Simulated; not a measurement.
# As2CaZn2, r2SCAN: a self-consistent calculation at fixed positions

Program: an electronic-structure code (development build), plane waves with its own PAW datasets. The cell is a known structure type with other elements put in, at an estimated volume, with no exact symmetry. It was generated, and needn't be a real material.

## Input

Lengths are in Å, energies in eV and positions fractional. Keys for the starting density, mixing and convergence are left out.

```yaml
crystal:
  lattice:
    - [4.2459721, 0.01350015, -0.01849633]
    - [-2.11129462, 3.74837936, -0.09118819]
    - [-0.03115278, -0.19533336, 6.97636486]
  atoms:
    - { symbol: As, position: [0.321969, 0.646643, 0.251685] }
    - { symbol: As, position: [0.673291, 0.341227, 0.739019] }
    - { symbol: Ca, position: [0.004004, 0.004286, 0.99453] }
    - { symbol: Zn, position: [0.312028, 0.640819, 0.632465] }
    - { symbol: Zn, position: [0.671351, 0.346529, 0.380743] }
kpoints:
  mp_grid: { grid: [5, 5, 3], shift: [0.5, 0.0, 0.0] }
magnetization:
  spin_polarized: false
scf:
  occupations: { method: gaussian, width: 0.1358 }
  lower_state_search: "off"
hamiltonian:
  pseudopotentials: { kind: paw }
  xc: r2scan
basis:
  ecutwfc: 500
```

## Result

- Free energy: -18205.9655 eV per cell, -3641.1931 eV per atom (its zero depends on the PAW datasets)
- Energy extrapolated to zero smearing: -18205.9655 eV per cell
- Valence electrons: 64
- k-points at the start of the run: 38
- Spin: not polarised

Electrons near each atom are the smooth valence density's integral over a sphere (radii in Å: As 1.40, Ca 1.40, Zn 1.40). The spheres may overlap, only waves up to 11 Å⁻¹ are summed, and the values aren't ionic charges.

| Atom | Electrons |
|---|---|
| As 1 | 14.20 |
| As 2 | 14.26 |
| Ca 3 | 8.38 |
| Zn 4 | 11.18 |
| Zn 5 | 11.18 |

Long-wave Fourier components of the smooth valence density, as the integral over the cell of the density times exp(-iG·r), in electrons:

| h k l | d, Å | Re | Im |
|---|---|---|---|
| 0 0 1 | 6.968 | -8.01 | 0.87 |
| 0 1 0 | 3.751 | -18.0 | -1.13 |
| 1 0 0 | 3.704 | -11.8 | -0.73 |
| 1 -1 0 | 3.686 | -12.9 | 0.16 |
| 0 0 2 | 3.484 | -16.0 | -0.83 |
| 0 1 -1 | 3.381 | 6.39 | 0.91 |
| 1 0 -1 | 3.319 | 19.6 | -1.21 |
| 1 -1 1 | 3.284 | 19.9 | 0.49 |
| 1 -1 -1 | 3.232 | 4.33 | 1.68 |
| 0 1 1 | 3.230 | 21.1 | 1.24 |
| 1 0 1 | 3.225 | 3.86 | -0.60 |
| 0 1 -2 | 2.625 | 4.38 | -2.23 |
| 1 0 -2 | 2.583 | 25.6 | 1.13 |
| 1 -1 2 | 2.557 | 25.7 | -0.35 |

This state isn't known to be the ground state.
